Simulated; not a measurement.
# N8Be4Si4, a composed functional: a self-consistent calculation at fixed positions

Program: an electronic-structure code (development build), plane waves with its own PAW datasets. The cell is strained, with displaced atoms. It was generated, and needn't be a real material.

## Input

Lengths are in Å, energies in eV and positions fractional. Keys for the starting density, mixing and convergence are left out.

```yaml
crystal:
  lattice:
    - [5.139408, -0.108992, -0.004362]
    - [-0.125854, 5.866143, 0.104619]
    - [-0.004096, 0.085086, 4.61242]
  atoms:
    - { symbol: "N", position: [0.108734, 0.133544, 0.429793] }
    - { symbol: "N", position: [0.926265, 0.858161, 0.812629] }
    - { symbol: "N", position: [0.410119, 0.639632, 0.912459] }
    - { symbol: "N", position: [0.577398, 0.372223, 0.392542] }
    - { symbol: Be, position: [0.083502, 0.637618, 0.958985] }
    - { symbol: Be, position: [0.953704, 0.348755, 0.503267] }
    - { symbol: Be, position: [0.426983, 0.172274, 0.48959] }
    - { symbol: Be, position: [0.608264, 0.871768, 0.95568] }
    - { symbol: "N", position: [0.068699, 0.619296, 0.348351] }
    - { symbol: "N", position: [0.930052, 0.377435, 0.842361] }
    - { symbol: "N", position: [0.440604, 0.153078, 0.87667] }
    - { symbol: "N", position: [0.549157, 0.896939, 0.374211] }
    - { symbol: Si, position: [0.122525, 0.134445, 0.991863] }
    - { symbol: Si, position: [0.894299, 0.878572, 0.471468] }
    - { symbol: Si, position: [0.465079, 0.638187, 0.482813] }
    - { symbol: Si, position: [0.604572, 0.385935, 0.984533] }
kpoints:
  mp_grid: { grid: [4, 3, 4], shift: [0.5, 0.5, 0.0] }
magnetization:
  spin_polarized: false
scf:
  occupations: { method: fermi_dirac }
  lower_state_search: "off"
hamiltonian:
  pseudopotentials: { kind: paw }
  xc: { exchange: b88, correlation: vwn5 }
basis:
  ecutwfc: 420
```

## Result

- Free energy: -6141.0070 eV per cell, -383.8129 eV per atom (its zero depends on the PAW datasets)
- Energy extrapolated to zero smearing: -6141.0070 eV per cell
- Valence electrons: 64
- k-points at the start of the run: 24
- Spin: not polarised

Electrons near each atom are the smooth valence density's integral over a sphere (radii in Å: N 1.02, Be 1.31, Si 1.40). The spheres may overlap, only waves up to 11 Å⁻¹ are summed, and the values aren't ionic charges.

| Atom | Electrons |
|---|---|
| N 1 | 5.24 |
| N 2 | 5.34 |
| N 3 | 5.18 |
| N 4 | 5.35 |
| Be 5 | 3.56 |
| Be 6 | 3.93 |
| Be 7 | 4.34 |
| Be 8 | 2.98 |
| N 9 | 5.03 |
| N 10 | 5.27 |
| N 11 | 5.38 |
| N 12 | 5.28 |
| Si 13 | 4.35 |
| Si 14 | 5.52 |
| Si 15 | 4.99 |
| Si 16 | 5.21 |

Long-wave Fourier components of the smooth valence density, as the integral over the cell of the density times exp(-iG·r), in electrons:

| h k l | d, Å | Re | Im |
|---|---|---|---|
| 0 1 0 | 5.859 | -0.77 | -0.81 |
| 1 0 0 | 5.136 | -0.95 | -0.72 |
| 0 0 1 | 4.610 | -2.21 | 2.03 |
| 1 -1 0 | 3.946 | 1.09 | -1.57 |
| 1 1 0 | 3.783 | -0.40 | 0.46 |
| 0 1 1 | 3.689 | -1.00 | 0.66 |
| 0 1 -1 | 3.561 | -3.19 | -0.85 |
| 1 0 -1 | 3.432 | -0.11 | -3.23 |
| 1 0 1 | 3.430 | -2.81 | 1.76 |
| 1 -1 -1 | 3.035 | -1.99 | -1.34 |
| 1 -1 1 | 2.962 | -1.49 | 1.97 |
| 1 1 1 | 2.958 | 0.47 | 1.23 |
| 0 2 0 | 2.930 | -2.62 | 0.29 |
| 1 1 -1 | 2.892 | 0.91 | 0.24 |

This state isn't known to be the ground state.
